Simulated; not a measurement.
# CdCrF6, r2SCAN +U: a self-consistent calculation at fixed positions

Program: an electronic-structure code (development build), plane waves with its own PAW datasets. The cell is strained, with displaced atoms. It was generated, and needn't be a real material.

## Input

Lengths are in Å, energies in eV and positions fractional. Keys for the starting density, mixing and convergence are left out.

```yaml
crystal:
  lattice:
    - [2.510574, 4.348378, -0.002004]
    - [-2.513018, 4.349789, -0.00478]
    - [0.003348, -2.902964, 4.582794]
  atoms:
    - { symbol: Cd, position: [0.466178, 0.507426, 0.512821] }
    - { symbol: Cr, position: [0.041206, 0.023456, 0.010224] }
    - { symbol: F, position: [0.188451, 0.596041, 0.728708] }
    - { symbol: F, position: [0.898733, 0.242671, 0.762706] }
    - { symbol: F, position: [0.656426, 0.910293, 0.759998] }
    - { symbol: F, position: [0.76623, 0.387575, 0.217548] }
    - { symbol: F, position: [0.03586, 0.769619, 0.202154] }
    - { symbol: F, position: [0.383476, 0.064628, 0.206317] }
kpoints:
  mp_grid: { grid: [4, 4, 4], shift: [0.0, 0.0, 0.0] }
magnetization:
  spin_polarized: true
scf:
  occupations: { method: fermi_dirac }
hamiltonian:
  pseudopotentials: { kind: paw }
  xc: r2scan
  hubbard:
    projectors: all-electron-ortho-atomic
    sites: [{ species: Cr, l: d, u_eff: 5.71 }]
basis:
  ecutwfc: 500
```

## Result

- Free energy: -16507.2127 eV per cell, -2063.4016 eV per atom (its zero depends on the PAW datasets)
- Energy extrapolated to zero smearing: -16507.2125 eV per cell
- Valence electrons: 76
- k-points at the start of the run: 36
- Spin: collinear
- Total spin moment of the cell: about 2.0 μB

Electrons near each atom are the smooth valence density's integral over a sphere (radii in Å: Cd 1.40, Cr 1.40, F 0.96). The spheres may overlap, only waves up to 11 Å⁻¹ are summed, and the values aren't ionic charges. The spin moments are the program's own, from other spheres that don't overlap.

| Atom | Electrons | Spin moment, μB |
|---|---|---|
| Cd 1 | 18.79 | -0.01 |
| Cr 2 | 15.10 | 1.56 |
| F 3 | 6.78 | 0.00 |
| F 4 | 6.78 | -0.04 |
| F 5 | 6.74 | -0.04 |
| F 6 | 6.73 | 0.01 |
| F 7 | 6.70 | -0.05 |
| F 8 | 6.88 | -0.02 |

Eigenvalues of the Hubbard occupation matrices (spin up; spin down):

- Cr 2 3d: 0.26 0.31 0.39 0.97 0.97; 0.09 0.12 0.15 0.24 0.28

Long-wave Fourier components of the smooth valence density, as its integral over the cell times exp(-iG·r), in electrons:

| h k l | d, Å | Re | Im |
|---|---|---|---|
| 0 0 1 | 4.580 | -0.34 | 1.26 |
| 1 1 -1 | 4.148 | -0.62 | -7.87 |
| 1 0 0 | 4.147 | 0.86 | -2.19 |
| 0 1 0 | 4.146 | -3.20 | -0.41 |
| 0 1 -1 | 3.679 | 27.8 | 0.27 |
| 1 0 -1 | 3.675 | 26.9 | 1.76 |
| 1 1 0 | 3.672 | 23.4 | 1.03 |
| 1 1 -2 | 2.698 | 18.4 | -0.01 |
| 1 0 1 | 2.696 | 18.8 | 1.40 |
| 0 1 1 | 2.694 | 21.2 | -4.63 |
| 1 -1 0 | 2.512 | 6.33 | 1.12 |
| 1 2 -1 | 2.512 | 3.95 | -1.71 |
| 2 1 -1 | 2.510 | 3.70 | 1.77 |
| 0 1 -2 | 2.325 | -6.33 | -1.64 |

This state isn't known to be the ground state.
